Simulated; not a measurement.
# Cs3Tb3Ga9, r2SCAN: a self-consistent calculation at fixed positions

Program: an electronic-structure code (development build), plane waves with its own PAW datasets. The cell is a known structure type with other elements put in, at an estimated volume. It was generated, and needn't be a real material.

## Input

Lengths are in Å, energies in eV and positions fractional. Keys for the starting density, mixing and convergence are left out.

```yaml
crystal:
  lattice:
    - [7.032133, 0.0, 0.0]
    - [0.0, 7.032133, 0.0]
    - [0.0, 0.0, 7.032133]
  atoms:
    - { symbol: Cs, position: [0.0, 0.5, 0.5] }
    - { symbol: Cs, position: [0.5, 0.0, 0.5] }
    - { symbol: Cs, position: [0.5, 0.5, 0.0] }
    - { symbol: Tb, position: [0.5, 0.0, 0.0] }
    - { symbol: Tb, position: [0.0, 0.5, 0.0] }
    - { symbol: Tb, position: [0.0, 0.0, 0.5] }
    - { symbol: Ga, position: [0.0, 0.0, 0.0] }
    - { symbol: Ga, position: [0.29015, 0.29015, 0.29015] }
    - { symbol: Ga, position: [0.70985, 0.29015, 0.29015] }
    - { symbol: Ga, position: [0.70985, 0.70985, 0.29015] }
    - { symbol: Ga, position: [0.29015, 0.70985, 0.29015] }
    - { symbol: Ga, position: [0.29015, 0.70985, 0.70985] }
    - { symbol: Ga, position: [0.70985, 0.70985, 0.70985] }
    - { symbol: Ga, position: [0.70985, 0.29015, 0.70985] }
    - { symbol: Ga, position: [0.29015, 0.29015, 0.70985] }
kpoints:
  mp_grid: { grid: [3, 3, 3], shift: [0.0, 0.0, 0.0] }
magnetization:
  spin_polarized: false
scf:
  occupations: { method: cold, width: 0.0113 }
hamiltonian:
  pseudopotentials: { kind: paw }
  xc: r2scan
basis:
  ecutwfc: 500
```

## Result

- Free energy: -81015.3528 eV per cell, -5401.0235 eV per atom (its zero depends on the PAW datasets)
- Energy extrapolated to zero smearing: -81015.3525 eV per cell
- Valence electrons: 201
- k-points at the start of the run: 14 (the crystal's symmetry wasn't imposed)
- Spin: not polarised

Electrons near each atom are the smooth valence density's integral over a sphere (radii in Å: Cs 1.40, Tb 1.40, Ga 1.40). The spheres may overlap, only waves up to 11 Å⁻¹ are summed, and the values aren't ionic charges.

| Atom | Electrons |
|---|---|
| Cs 1 | 6.95 |
| Cs 2 | 6.95 |
| Cs 3 | 6.95 |
| Tb 4 | 16.81 |
| Tb 5 | 16.81 |
| Tb 6 | 16.81 |
| Ga 7 | 11.65 |
| Ga 8 | 11.98 |
| Ga 9 | 11.98 |
| Ga 10 | 11.99 |
| Ga 11 | 11.99 |
| Ga 12 | 11.98 |
| Ga 13 | 11.98 |
| Ga 14 | 11.99 |
| Ga 15 | 11.99 |

Long-wave Fourier components of the smooth valence density, as its integral over the cell times exp(-iG·r), in electrons:

| h k l | d, Å | Re | Im |
|---|---|---|---|
| 0 0 1 | 7.032 | -2.30 | 0.00 |
| 0 1 0 | 7.032 | -2.30 | 0.00 |
| 1 0 0 | 7.032 | -2.31 | 0.00 |
| 0 1 1 | 4.973 | -4.34 | 0.00 |
| 0 1 -1 | 4.973 | -4.34 | 0.00 |
| 1 0 1 | 4.973 | -4.34 | 0.00 |
| 1 0 -1 | 4.973 | -4.34 | 0.00 |
| 1 1 0 | 4.973 | -4.34 | 0.00 |
| 1 -1 0 | 4.973 | -4.34 | 0.00 |
| 1 1 1 | 4.060 | -18.6 | 0.00 |
| 1 1 -1 | 4.060 | -18.6 | 0.00 |
| 1 -1 1 | 4.060 | -18.6 | 0.00 |
| 1 -1 -1 | 4.060 | -18.6 | 0.00 |
| 0 0 2 | 3.516 | -8.97 | 0.00 |

This state isn't known to be the ground state.
